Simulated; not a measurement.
# Sb2O6Br, PBE: a self-consistent calculation at fixed positions

Program: an electronic-structure code (development build), plane waves with its own PAW datasets. The cell is a known structure type with other elements put in, then strained and with its atoms displaced. It was generated, and needn't be a real material.

## Input

Lengths are in Å, energies in eV and positions fractional. Keys for the starting density, mixing and convergence are left out.

```yaml
crystal:
  lattice:
    - [2.56588, 4.609379, 0.048346]
    - [-2.641019, 4.65276, -0.033194]
    - [0.082725, 0.008875, 5.255955]
  atoms:
    - { symbol: Sb, position: [0.654204, 0.665839, 0.496146] }
    - { symbol: O, position: [0.385989, 0.593058, 0.244972] }
    - { symbol: O, position: [0.990833, 0.378896, 0.288039] }
    - { symbol: O, position: [0.5962, 0.003929, 0.29459] }
    - { symbol: O, position: [0.019169, 0.609339, 0.689628] }
    - { symbol: O, position: [0.579649, 0.425458, 0.704681] }
    - { symbol: O, position: [0.370121, 0.987807, 0.734789] }
    - { symbol: Br, position: [0.061227, 0.949852, 0.011176] }
    - { symbol: Sb, position: [0.328438, 0.342192, 0.520772] }
kpoints:
  mp_grid: { grid: [4, 4, 4], shift: [0.5, 0.0, 0.5] }
magnetization:
  spin_polarized: false
scf:
  occupations: { method: fermi_dirac }
  lower_state_search: "off"
hamiltonian:
  pseudopotentials: { kind: paw }
  xc: pbe
basis:
  ecutwfc: 420
```

## Result

- Free energy: -19146.0545 eV per cell, -2127.3394 eV per atom (its zero depends on the PAW datasets)
- Energy extrapolated to zero smearing: -19145.9450 eV per cell
- Valence electrons: 73
- k-points at the start of the run: 32
- Spin: not polarised

Electrons near each atom are the smooth valence density's integral over a sphere (radii in Å: Sb 1.40, O 0.95, Br 1.40). The spheres may overlap, only waves up to 11 Å⁻¹ are summed, and the values aren't ionic charges.

| Atom | Electrons |
|---|---|
| Sb 1 | 14.00 |
| O 2 | 5.59 |
| O 3 | 5.68 |
| O 4 | 5.68 |
| O 5 | 5.88 |
| O 6 | 5.83 |
| O 7 | 5.64 |
| Br 8 | 5.70 |
| Sb 9 | 14.38 |

Long-wave Fourier components of the smooth valence density, as its integral over the cell times exp(-iG·r), in electrons:

| h k l | d, Å | Re | Im |
|---|---|---|---|
| 0 0 1 | 5.254 | -25.5 | 0.62 |
| 1 1 0 | 4.631 | -10.1 | -1.13 |
| 0 1 0 | 4.569 | -14.1 | 2.17 |
| 1 0 0 | 4.505 | -13.5 | -4.38 |
| 0 1 -1 | 3.493 | 15.5 | 2.00 |
| 1 1 1 | 3.480 | 13.4 | -0.66 |
| 1 0 1 | 3.470 | 15.4 | -2.61 |
| 1 1 -1 | 3.467 | 15.0 | -0.77 |
| 0 1 1 | 3.405 | 14.0 | 0.13 |
| 1 0 -1 | 3.372 | 9.61 | -0.90 |
| 1 2 0 | 2.675 | 5.08 | -0.31 |
| 2 1 0 | 2.636 | 6.87 | -0.10 |
| 0 0 2 | 2.627 | -3.72 | -3.95 |
| 1 -1 0 | 2.602 | 7.43 | 0.43 |

This state isn't known to be the ground state.
